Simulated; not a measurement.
# Bi2Ho2Cd2Te5, PBE: a self-consistent calculation at fixed positions

Program: an electronic-structure code (development build), plane waves with its own PAW datasets. The cell is a crystal's, with a point defect. It was generated, and needn't be a real material.

## Input

Lengths are in Å, energies in eV and positions fractional. Keys for the starting density, mixing and convergence are left out.

```yaml
crystal:
  lattice:
    - [4.380396, -0.002287, -0.007661]
    - [2.194494, -8.255698, 0.050933]
    - [0.020087, 0.076444, -11.366608]
  atoms:
    - { symbol: Bi, position: [0.235209, 0.504489, 0.75131] }
    - { symbol: Bi, position: [0.747184, 0.500172, 0.252459] }
    - { symbol: Ho, position: [0.497455, 0.001724, 0.503743] }
    - { symbol: Ho, position: [0.493745, 0.983894, 0.000986] }
    - { symbol: Cd, position: [0.045718, 0.924112, 0.247944] }
    - { symbol: Cd, position: [0.995528, 0.077544, 0.745397] }
    - { symbol: Te, position: [0.088938, 0.764095, 0.467565] }
    - { symbol: Te, position: [0.90135, 0.239936, 0.942594] }
    - { symbol: Te, position: [0.868974, 0.249615, 0.531825] }
    - { symbol: Te, position: [0.440888, 0.113671, 0.254312] }
    - { symbol: Te, position: [0.582806, 0.872896, 0.75361] }
kpoints:
  mp_grid: { grid: [4, 2, 2], shift: [0.5, 0.0, 0.0] }
magnetization:
  spin_polarized: false
scf:
  occupations: { method: fermi_dirac }
  lower_state_search: "off"
hamiltonian:
  pseudopotentials: { kind: paw }
  xc: pbe
basis:
  ecutwfc: 420
```

## Result

- Free energy: -98838.2273 eV per cell, -8985.2934 eV per atom (its zero depends on the PAW datasets)
- Energy extrapolated to zero smearing: -98837.4110 eV per cell
- Valence electrons: 192
- k-points at the start of the run: 8
- Spin: not polarised

Electrons near each atom are the smooth valence density's integral over a sphere (radii in Å: Bi 1.40, Ho 1.40, Cd 1.40, Te 1.40). The spheres may overlap, only waves up to 11 Å⁻¹ are summed, and the values aren't ionic charges.

| Atom | Electrons |
|---|---|
| Bi 1 | 12.55 |
| Bi 2 | 12.57 |
| Ho 3 | 19.03 |
| Ho 4 | 18.92 |
| Cd 5 | 18.79 |
| Cd 6 | 18.89 |
| Te 7 | 14.14 |
| Te 8 | 14.16 |
| Te 9 | 14.10 |
| Te 10 | 14.21 |
| Te 11 | 14.22 |

Long-wave Fourier components of the smooth valence density, as its integral over the cell times exp(-iG·r), in electrons:

| h k l | d, Å | Re | Im |
|---|---|---|---|
| 0 0 1 | 11.366 | -16.2 | 5.68 |
| 0 1 0 | 8.254 | 68.6 | -12.0 |
| 0 1 -1 | 6.721 | -8.62 | -9.85 |
| 0 1 1 | 6.637 | 7.02 | -10.8 |
| 0 0 2 | 5.683 | -15.2 | 8.40 |
| 0 1 -2 | 4.710 | 11.7 | -8.24 |
| 0 1 2 | 4.652 | 8.08 | -9.92 |
| 1 1 0 | 4.235 | -2.09 | -13.6 |
| 1 0 0 | 4.233 | 6.04 | 6.00 |
| 0 2 0 | 4.127 | 37.0 | 2.60 |
| 1 0 1 | 3.975 | -8.85 | 8.56 |
| 1 1 -1 | 3.969 | -11.9 | -11.7 |
| 1 1 1 | 3.968 | -4.74 | -11.4 |
| 1 0 -1 | 3.958 | -8.43 | -1.60 |

This state isn't known to be the ground state.
